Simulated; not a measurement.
# Cu5Zr, PBE +U with spin-orbit coupling: a self-consistent calculation at fixed positions

Program: an electronic-structure code (development build), plane waves with its own PAW datasets. The cell is a known structure type with other elements put in, then strained and with its atoms displaced. It was generated, and needn't be a real material.

## Input

Lengths are in Å, energies in eV and positions fractional. Keys for the starting density, mixing and convergence are left out.

```yaml
crystal:
  lattice:
    - [4.979414, 0.038583, 0.005563]
    - [-2.456293, 4.234292, 0.026664]
    - [0.004554, 0.027832, 3.982171]
  atoms:
    - { symbol: Cu, position: [0.508081, 0.011523, 0.504922], spin: 1, spin_axis: [0.44781, 0.00971, 0.89408] }
    - { symbol: Cu, position: [0.501097, 0.496032, 0.501857], spin: 1, spin_axis: [0.4466, -0.00279, -0.89473] }
    - { symbol: Cu, position: [0.995367, 0.497009, 0.507532], spin: 1, spin_axis: [0.44781, 0.00971, 0.89408] }
    - { symbol: Cu, position: [0.32734, 0.661999, 0.986243], spin: 1, spin_axis: [0.4466, -0.00279, -0.89473] }
    - { symbol: Cu, position: [0.670407, 0.332707, 0.999424], spin: 1, spin_axis: [0.44781, 0.00971, 0.89408] }
    - { symbol: Zr, position: [0.008961, 0.011893, 0.010825] }
kpoints:
  mp_grid: { grid: [4, 4, 5], shift: [0.5, 0.0, 0.5] }
magnetization:
  noncollinear: true
  spin_orbit: true
scf:
  occupations: { method: fermi_dirac, width: 0.031 }
hamiltonian:
  pseudopotentials: { kind: paw_fr }
  xc: pbe
  hubbard:
    projectors: all-electron-ortho-atomic
    sites: [{ species: Cu, l: d, u_eff: 3.83 }]
basis:
  ecutwfc: 420
```

## Result

- Free energy: -37310.5386 eV per cell, -6218.4231 eV per atom (its zero depends on the PAW datasets)
- Energy extrapolated to zero smearing: -37310.5300 eV per cell
- Valence electrons: 107
- k-points at the start of the run: 80
- Spin: spinor wavefunctions
- Total spin moment of the cell: about (0.2, 0.0, 0.0) μB

Electrons near each atom are the smooth valence density's integral over a sphere (radii in Å: Cu 1.40, Zr 1.40). The spheres may overlap, only waves up to 11 Å⁻¹ are summed, and the values aren't ionic charges. The spin moments are the program's own, under a smooth weight round each atom that overlaps its neighbours', so an atom can show some of a neighbour's spin and they needn't add up to the total.

| Atom | Electrons | Spin moment (x, y, z), μB |
|---|---|---|
| Cu 1 | 18.91 | 0.01, 0.00, 0.00 |
| Cu 2 | 18.92 | 0.01, 0.00, 0.00 |
| Cu 3 | 18.90 | 0.01, 0.00, 0.00 |
| Cu 4 | 18.90 | 0.01, 0.00, 0.00 |
| Cu 5 | 18.94 | 0.01, 0.00, 0.00 |
| Zr 6 | 9.78 | 0.08, 0.00, 0.00 |

Eigenvalues of the Hubbard occupation matrices (spin and orbital together):

- Cu 1 3d: 0.98 0.98 0.98 0.98 0.98 0.98 0.98 0.99 0.99 0.99
- Cu 2 3d: 0.98 0.98 0.98 0.98 0.98 0.98 0.98 0.99 0.99 0.99
- Cu 3 3d: 0.98 0.98 0.98 0.98 0.98 0.98 0.98 0.98 0.99 0.99
- Cu 4 3d: 0.97 0.97 0.98 0.98 0.98 0.98 0.98 0.98 0.98 0.98
- Cu 5 3d: 0.97 0.97 0.98 0.98 0.98 0.98 0.98 0.98 0.98 0.98

Long-wave Fourier components of the smooth valence density, as its integral over the cell times exp(-iG·r), in electrons:

| h k l | d, Å | Re | Im |
|---|---|---|---|
| 1 0 0 | 4.326 | -24.1 | 0.86 |
| 1 -1 0 | 4.268 | -25.5 | -0.74 |
| 0 1 0 | 4.253 | -25.4 | -2.81 |
| 0 0 1 | 3.982 | -8.60 | 2.40 |
| 1 0 1 | 2.943 | 7.45 | -2.55 |
| 0 1 1 | 2.927 | 4.35 | -0.50 |
| 1 -1 -1 | 2.919 | 6.17 | 3.12 |
| 1 0 -1 | 2.917 | 5.40 | -0.71 |
| 1 -1 1 | 2.904 | 4.14 | -0.87 |
| 0 1 -1 | 2.887 | 6.24 | 2.41 |
| 2 -1 0 | 2.490 | 17.7 | -0.63 |
| 1 1 0 | 2.481 | 17.7 | 1.27 |
| 1 -2 0 | 2.447 | 17.5 | -0.88 |
| 2 0 0 | 2.163 | 26.4 | -1.29 |

This state isn't known to be the ground state.
